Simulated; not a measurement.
# IrPd3, a composed functional: a self-consistent calculation at fixed positions

Program: an electronic-structure code (development build), plane waves with its own PAW datasets. The cell is a known structure type with other elements put in, then strained and with its atoms displaced. It was generated, and needn't be a real material.

## Input

Lengths are in Å, energies in eV and positions fractional. Keys for the starting density, mixing and convergence are left out.

```yaml
crystal:
  lattice:
    - [3.987686, -0.067377, -0.006037]
    - [-0.067377, 4.03833, -0.078561]
    - [-0.006037, -0.078561, 4.14215]
  atoms:
    - { symbol: Ir, position: [0.051534, 1.2e-05, 0.966764] }
    - { symbol: Pd, position: [0.011252, 0.435247, 0.50969] }
    - { symbol: Pd, position: [0.465018, 0.011728, 0.426199] }
    - { symbol: Pd, position: [0.521605, 0.510473, 0.021382] }
kpoints:
  mp_grid: { grid: [5, 5, 4], shift: [0.5, 0.0, 0.5] }
magnetization:
  spin_polarized: false
scf:
  occupations: { method: fermi_dirac }
  lower_state_search: "off"
hamiltonian:
  pseudopotentials: { kind: paw }
  xc: { exchange: b88, correlation: none }
basis:
  ecutwfc: 420
```

## Result

- Free energy: -32615.5781 eV per cell, -8153.8945 eV per atom (its zero depends on the PAW datasets)
- Energy extrapolated to zero smearing: -32615.4516 eV per cell
- Valence electrons: 71
- k-points at the start of the run: 50
- Spin: not polarised

Electrons near each atom are the smooth valence density's integral over a sphere (radii in Å: Ir 1.40, Pd 1.40). The spheres may overlap, only waves up to 11 Å⁻¹ are summed, and the values aren't ionic charges.

| Atom | Electrons |
|---|---|
| Ir 1 | 15.77 |
| Pd 2 | 17.28 |
| Pd 3 | 17.37 |
| Pd 4 | 17.27 |

Long-wave Fourier components of the smooth valence density, as its integral over the cell times exp(-iG·r), in electrons:

| h k l | d, Å | Re | Im |
|---|---|---|---|
| 0 0 1 | 4.140 | -0.39 | -4.74 |
| 0 1 0 | 4.034 | -0.42 | -5.64 |
| 1 0 0 | 3.986 | -1.76 | -6.07 |
| 0 1 -1 | 2.946 | -1.51 | 8.25 |
| 1 -1 0 | 2.884 | -0.50 | -1.90 |
| 1 0 -1 | 2.877 | -3.40 | -7.41 |
| 1 0 1 | 2.866 | -3.81 | 10.5 |
| 0 1 1 | 2.835 | -1.55 | 3.68 |
| 1 1 0 | 2.789 | -1.71 | -10.3 |
| 1 -1 1 | 2.394 | 31.5 | -1.14 |
| 1 1 -1 | 2.345 | 32.5 | -3.65 |
| 1 -1 -1 | 2.340 | 32.7 | -8.35 |
| 1 1 1 | 2.282 | 31.1 | 3.74 |
| 0 0 2 | 2.070 | 25.4 | 5.68 |

This state isn't known to be the ground state.
